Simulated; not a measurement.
# PrNi2Si2, PBE: a self-consistent calculation at fixed positions

Program: an electronic-structure code (development build), plane waves with its own PAW datasets. The cell is strained, with displaced atoms. It was generated, and needn't be a real material.

## Input

Lengths are in Å, energies in eV and positions fractional. Keys for the starting density, mixing and convergence are left out.

```yaml
crystal:
  lattice:
    - [-0.041269, 4.122722, -0.027071]
    - [3.99636, -0.041269, 0.043169]
    - [1.926192, 2.07293, -4.820714]
  atoms:
    - { symbol: Pr, position: [0.002905, 0.018261, 0.979019] }
    - { symbol: Ni, position: [0.781746, 0.273832, 0.439504] }
    - { symbol: Ni, position: [0.218328, 0.728026, 0.541851] }
    - { symbol: Si, position: [0.457805, 0.354841, 0.229209] }
    - { symbol: Si, position: [0.649098, 0.637634, 0.784344] }
kpoints:
  mp_grid: { grid: [5, 5, 4], shift: [0.0, 0.0, 0.5] }
magnetization:
  spin_polarized: false
scf:
  occupations: { method: fermi_dirac }
  lower_state_search: "off"
hamiltonian:
  pseudopotentials: { kind: paw }
  xc: pbe
basis:
  ecutwfc: 420
```

## Result

- Free energy: -19887.7597 eV per cell, -3977.5519 eV per atom (its zero depends on the PAW datasets)
- Energy extrapolated to zero smearing: -19887.5718 eV per cell
- Valence electrons: 57
- k-points at the start of the run: 50
- Spin: not polarised

Electrons near each atom are the smooth valence density's integral over a sphere (radii in Å: Pr 1.40, Ni 1.38, Si 1.40). The spheres may overlap, only waves up to 11 Å⁻¹ are summed, and the values aren't ionic charges.

| Atom | Electrons |
|---|---|
| Pr 1 | 10.50 |
| Ni 2 | 17.83 |
| Ni 3 | 17.78 |
| Si 4 | 4.02 |
| Si 5 | 3.83 |

Long-wave Fourier components of the smooth valence density, as its integral over the cell times exp(-iG·r), in electrons:

| h k l | d, Å | Re | Im |
|---|---|---|---|
| 0 0 1 | 4.828 | -20.4 | -0.62 |
| 1 0 1 | 3.809 | 8.69 | 2.08 |
| 1 0 0 | 3.773 | 10.5 | 0.93 |
| 0 1 0 | 3.720 | 0.68 | -0.87 |
| 0 1 1 | 3.664 | -1.16 | -0.10 |
| 1 -1 0 | 2.898 | -19.8 | -0.38 |
| 1 1 1 | 2.840 | -19.7 | -2.12 |
| 1 0 2 | 2.553 | -6.02 | -0.53 |
| 0 1 -1 | 2.533 | 15.9 | -1.69 |
| 1 0 -1 | 2.521 | -7.88 | -0.05 |
| 1 -1 1 | 2.512 | 27.6 | 2.56 |
| 0 1 2 | 2.481 | 15.9 | 1.89 |
| 1 -1 -1 | 2.458 | 26.9 | -1.46 |
| 1 1 0 | 2.455 | 26.9 | -0.63 |

This state isn't known to be the ground state.
